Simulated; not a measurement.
# In6Al2C4, RPBE with spin-orbit coupling: a self-consistent calculation at fixed positions

Program: an electronic-structure code (development build), plane waves with its own PAW datasets. The cell is a known structure type with other elements put in, then strained and with its atoms displaced. It was generated, and needn't be a real material.

## Input

Lengths are in Å, energies in eV and positions fractional. Keys for the starting density, mixing and convergence are left out.

```yaml
crystal:
  lattice:
    - [3.282221, -0.04581, -0.015539]
    - [-1.680784, 2.818793, -0.03548]
    - [-0.09623, -0.309265, 20.986256]
  atoms:
    - { symbol: In, position: [0.646622, 0.329548, 0.642985] }
    - { symbol: In, position: [0.323938, 0.671204, 0.128362] }
    - { symbol: In, position: [0.559853, 0.327051, 0.859195] }
    - { symbol: In, position: [0.344535, 0.618847, 0.36953] }
    - { symbol: In, position: [0.984904, 0.011865, 0.498404] }
    - { symbol: In, position: [0.920363, 0.92496, 0.001366] }
    - { symbol: Al, position: [0.041234, 0.983105, 0.745951] }
    - { symbol: Al, position: [0.940984, 0.95795, 0.243043] }
    - { symbol: C, position: [0.378032, 0.720305, 0.564769] }
    - { symbol: C, position: [0.626568, 0.249063, 0.077114] }
    - { symbol: C, position: [0.403184, 0.757343, 0.927853] }
    - { symbol: C, position: [0.773556, 0.381812, 0.443594] }
kpoints:
  mp_grid: { grid: [6, 6, 1], shift: [0.5, 0.5, 0.0] }
magnetization:
  noncollinear: true
  spin_orbit: true
scf:
  occupations: { method: fermi_dirac, width: 0.115 }
hamiltonian:
  pseudopotentials: { kind: paw_fr }
  xc: rpbe
basis:
  ecutwfc: 420
```

## Result

- Free energy: -35723.4553 eV per cell, -2976.9546 eV per atom (its zero depends on the PAW datasets)
- Energy extrapolated to zero smearing: -35723.3400 eV per cell
- Valence electrons: 100
- k-points at the start of the run: 18
- Spin: spinor wavefunctions, with every site's spin moment under 0.01 μB

Electrons near each atom are the smooth valence density's integral over a sphere (radii in Å: In 1.40, Al 1.40, C 1.06). The spheres may overlap, only waves up to 11 Å⁻¹ are summed, and the values aren't ionic charges.

| Atom | Electrons |
|---|---|
| In 1 | 11.55 |
| In 2 | 11.91 |
| In 3 | 11.62 |
| In 4 | 11.51 |
| In 5 | 11.97 |
| In 6 | 11.62 |
| Al 7 | 1.94 |
| Al 8 | 1.77 |
| C 9 | 3.55 |
| C 10 | 3.84 |
| C 11 | 3.65 |
| C 12 | 3.79 |

Long-wave Fourier components of the smooth valence density, as its integral over the cell times exp(-iG·r), in electrons:

| h k l | d, Å | Re | Im |
|---|---|---|---|
| 0 0 1 | 20.978 | 0.03 | 1.17 |
| 0 0 2 | 10.489 | 22.9 | -0.71 |
| 0 0 3 | 6.993 | -1.47 | -5.00 |
| 0 0 4 | 5.245 | -17.4 | 0.61 |
| 0 0 5 | 4.196 | -3.43 | -4.02 |
| 0 0 6 | 3.496 | 19.6 | 0.54 |
| 0 0 7 | 2.997 | -1.09 | 6.47 |
| 1 -1 0 | 2.865 | 1.59 | 1.25 |
| 1 -1 1 | 2.841 | 18.0 | -0.14 |
| 1 -1 -1 | 2.836 | -17.2 | -4.64 |
| 1 0 0 | 2.795 | -8.82 | 1.18 |
| 0 1 0 | 2.794 | -3.20 | 1.95 |
| 0 1 -1 | 2.781 | -11.9 | 2.72 |
| 1 0 -1 | 2.779 | 8.61 | 4.22 |

This state isn't known to be the ground state.
